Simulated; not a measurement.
# Y2C2I2, B3LYP: a self-consistent calculation at fixed positions

Program: an electronic-structure code (development build), plane waves with its own PAW datasets. The cell is strained, with displaced atoms. It was generated, and needn't be a real material.

## Input

Lengths are in Å, energies in eV and positions fractional. Keys for the starting density, mixing and convergence are left out.

```yaml
crystal:
  lattice:
    - [-0.066305, 3.775824, 0.023484]
    - [3.55879, -1.949431, 0.044079]
    - [0.370218, -0.072445, -10.331256]
  atoms:
    - { symbol: "Y", position: [0.172789, 0.270923, 0.858268] }
    - { symbol: "Y", position: [0.77849, 0.697783, 0.13685] }
    - { symbol: C, position: [0.38588, 0.838187, 0.979865] }
    - { symbol: C, position: [0.557736, 0.136045, 0.031542] }
    - { symbol: I, position: [0.178667, 0.349976, 0.349843] }
    - { symbol: I, position: [0.79718, 0.637276, 0.672778] }
kpoints:
  mp_grid: { grid: [4, 4, 1], shift: [0, 0, 0] }
magnetization:
  spin_polarized: false
scf:
  occupations: { method: gaussian, width: 0.0338 }
hamiltonian:
  pseudopotentials: { kind: paw }
  xc: b3lyp
basis:
  ecutwfc: 420
```

## Result

The hybrid ran on the mesh above. Its free energy and density were then corrected to a 6×5×2 mesh, by adding the change that a BLYP run showed between the two meshes.

- Free energy: -23285.9748 eV per cell, -3880.9958 eV per atom (its zero depends on the PAW datasets)
- Valence electrons: 64
- k-points at the start of the run: 10
- Spin: not polarised

Electrons near each atom are the smooth valence density's integral over a sphere (radii in Å: Y 1.40, C 1.06, I 1.40). The spheres may overlap, only waves up to 11 Å⁻¹ are summed, and the values aren't ionic charges.

| Atom | Electrons |
|---|---|
| Y 1 | 8.99 |
| Y 2 | 8.98 |
| C 3 | 4.60 |
| C 4 | 4.61 |
| I 5 | 15.21 |
| I 6 | 15.27 |

Long-wave Fourier components of the smooth valence density, as its integral over the cell times exp(-iG·r), in electrons:

| h k l | d, Å | Re | Im |
|---|---|---|---|
| 0 0 1 | 10.335 | 3.54 | 1.11 |
| 0 0 2 | 5.168 | -8.66 | 1.28 |
| 0 1 0 | 3.524 | -14.0 | -0.59 |
| 0 0 3 | 3.445 | 16.4 | -5.81 |
| 1 -1 0 | 3.376 | 16.4 | 0.47 |
| 0 1 1 | 3.355 | 1.62 | 1.13 |
| 0 1 -1 | 3.315 | 15.1 | 2.01 |
| 1 0 0 | 3.280 | 7.13 | 0.37 |
| 1 -1 -1 | 3.229 | -15.0 | -2.47 |
| 1 -1 1 | 3.189 | 6.49 | -0.54 |
| 1 0 -1 | 3.128 | 2.14 | 0.05 |
| 1 0 1 | 3.124 | -14.3 | 1.09 |
| 0 1 2 | 2.938 | 30.7 | -0.66 |
| 0 1 -2 | 2.885 | -13.6 | -1.55 |

This state isn't known to be the ground state.
